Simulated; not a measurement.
# Co2O4H2, PBE +U: a self-consistent calculation at fixed positions

Program: an electronic-structure code (development build), plane waves with its own PAW datasets. The cell is a slab in vacuum. It was generated, and needn't be a real material.

## Input

Lengths are in Å, energies in eV and positions fractional. Keys for the starting density, mixing and convergence are left out.

```yaml
crystal:
  lattice:
    - [4.687799, 0.0, 0.0]
    - [0.852876, 2.720783, 0.0]
    - [0.0, 0.0, 20.70960914]
  atoms:
    - { symbol: Co, position: [0.077683, 0.348354, 0.47819946], spin: 3.0 }
    - { symbol: Co, position: [0.143864, 0.805192, 0.58956251], spin: -3.0 }
    - { symbol: O, position: [0.790403, 0.505486, 0.41043749] }
    - { symbol: O, position: [0.888467, 0.948946, 0.52393507] }
    - { symbol: O, position: [0.25924, 0.770998, 0.43024821] }
    - { symbol: O, position: [0.325657, 0.210746, 0.54632823] }
    - { symbol: H, position: [0.524123, 0.611794, 0.4194613] }
    - { symbol: H, position: [0.640609, 0.041304, 0.5356722] }
kpoints:
  mp_grid: { grid: [4, 7, 1], shift: [0.5, 0.0, 0.0] }
magnetization:
  spin_polarized: true
scf:
  occupations: { method: cold, width: 0.199 }
hamiltonian:
  pseudopotentials: { kind: paw }
  xc: pbe
  hubbard:
    sites: [{ species: Co, l: d, u_eff: 3.35 }]
    projectors: all-electron-ortho-atomic
efield:
  axis: 3
  dipole_correction: true
  amplitude: 0.193
basis:
  ecutwfc: 420
```

## Result

- Free energy: -12543.5078 eV per cell, -1567.9385 eV per atom (its zero depends on the PAW datasets)
- Energy extrapolated to zero smearing: -12543.5044 eV per cell
- Valence electrons: 60
- k-points at the start of the run: 14
- Spin: collinear
- Total spin moment of the cell: about -4.3 μB

Electrons near each atom are the smooth valence density's integral over a sphere (radii in Å: Co 1.39, O 0.95, H 0.66). The spheres may overlap, only waves up to 11 Å⁻¹ are summed, and the values aren't ionic charges. The spin moments are the program's own, from other spheres that don't overlap.

| Atom | Electrons | Spin moment, μB |
|---|---|---|
| Co 1 | 18.11 | -0.06 |
| Co 2 | 17.23 | -2.19 |
| O 3 | 5.46 | -0.45 |
| O 4 | 5.89 | -0.06 |
| O 5 | 5.62 | -0.19 |
| O 6 | 5.82 | -0.15 |
| H 7 | 0.81 | 0.00 |
| H 8 | 0.76 | 0.00 |

Long-wave Fourier components of the smooth valence density, as the integral over the cell of the density times exp(-iG·r), in electrons:

| h k l | d, Å | Re | Im |
|---|---|---|---|
| 0 0 1 | 20.710 | -54.8 | 3.22 |
| 0 0 2 | 10.355 | 41.0 | -5.06 |
| 0 0 3 | 6.903 | -22.9 | 4.76 |
| 0 0 4 | 5.177 | 5.78 | -2.42 |
| 1 0 0 | 4.473 | 23.2 | -19.0 |
| 1 0 1 | 4.372 | -15.2 | 19.7 |
| 1 0 -1 | 4.372 | -27.9 | 14.7 |
| 0 0 5 | 4.142 | 6.16 | -1.18 |
| 1 0 2 | 4.106 | 7.00 | -16.2 |
| 1 0 -2 | 4.106 | 27.3 | -8.69 |
| 1 0 3 | 3.754 | -1.56 | 8.91 |
| 1 0 -3 | 3.754 | -21.3 | 3.15 |
| 0 0 6 | 3.452 | -11.0 | 4.93 |
| 1 0 4 | 3.385 | 0.58 | 0.40 |

This state isn't known to be the ground state.
